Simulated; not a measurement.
# C4Zn2N4, r2SCAN: a self-consistent calculation at fixed positions

Program: an electronic-structure code (development build), plane waves with its own PAW datasets. The cell matches entry 4124708 of the Crystallography Open Database, at 0.996 times its volume per atom.

## Input

Lengths are in Å, energies in eV and positions fractional. Keys for the starting density, mixing and convergence are left out.

```yaml
crystal:
  lattice:
    - [5.892338, 0.0, 0.0]
    - [0.0, 5.892338, 0.0]
    - [0.0, 0.0, 5.892338]
  atoms:
    - { symbol: C, position: [0.1882, 0.1882, 0.1882] }
    - { symbol: C, position: [0.1882, 0.8118, 0.8118] }
    - { symbol: C, position: [0.8118, 0.8118, 0.1882] }
    - { symbol: C, position: [0.8118, 0.1882, 0.8118] }
    - { symbol: Zn, position: [0.0, 0.0, 0.0] }
    - { symbol: Zn, position: [0.5, 0.5, 0.5] }
    - { symbol: "N", position: [0.3007, 0.3007, 0.3007] }
    - { symbol: "N", position: [0.3007, 0.6993, 0.6993] }
    - { symbol: "N", position: [0.6993, 0.6993, 0.3007] }
    - { symbol: "N", position: [0.6993, 0.3007, 0.6993] }
kpoints:
  mp_grid: { grid: [3, 3, 3], shift: [0.5, 0.5, 0.5] }
magnetization:
  spin_polarized: false
scf:
  occupations: { method: fermi_dirac }
  lower_state_search: "off"
hamiltonian:
  pseudopotentials: { kind: paw }
  xc: r2scan
basis:
  ecutwfc: 500
```

## Result

- Free energy: -9195.3077 eV per cell, -919.5308 eV per atom (its zero depends on the PAW datasets)
- Energy extrapolated to zero smearing: -9195.3077 eV per cell
- Valence electrons: 60
- k-points at the start of the run: 4
- Spin: not polarised

Electrons near each atom are the smooth valence density's integral over a sphere (radii in Å: C 1.06, Zn 1.40, N 1.02). The spheres may overlap, only waves up to 11 Å⁻¹ are summed, and the values aren't ionic charges.

| Atom | Electrons |
|---|---|
| C 1 | 4.67 |
| C 2 | 4.67 |
| C 3 | 4.67 |
| C 4 | 4.67 |
| Zn 5 | 12.33 |
| Zn 6 | 11.46 |
| N 7 | 5.38 |
| N 8 | 5.38 |
| N 9 | 5.38 |
| N 10 | 5.38 |

Long-wave Fourier components of the smooth valence density, as its integral over the cell times exp(-iG·r), in electrons:

| h k l | d, Å | Re | Im |
|---|---|---|---|
| 0 0 1 | 5.892 | -0.38 | 0.00 |
| 0 1 0 | 5.892 | -0.38 | 0.00 |
| 1 0 0 | 5.892 | -0.38 | 0.00 |
| 0 1 1 | 4.167 | 22.6 | 0.00 |
| 0 1 -1 | 4.167 | 22.6 | 0.00 |
| 1 0 1 | 4.167 | 22.6 | 0.00 |
| 1 0 -1 | 4.167 | 22.6 | 0.00 |
| 1 1 0 | 4.167 | 22.6 | 0.00 |
| 1 -1 0 | 4.167 | 22.6 | 0.00 |
| 1 1 1 | 3.402 | 0.26 | 20.7 |
| 1 1 -1 | 3.402 | 0.26 | -20.7 |
| 1 -1 1 | 3.402 | 0.26 | -20.7 |
| 1 -1 -1 | 3.402 | 0.26 | 20.7 |
| 0 0 2 | 2.946 | -0.17 | 0.00 |

This state isn't known to be the ground state.
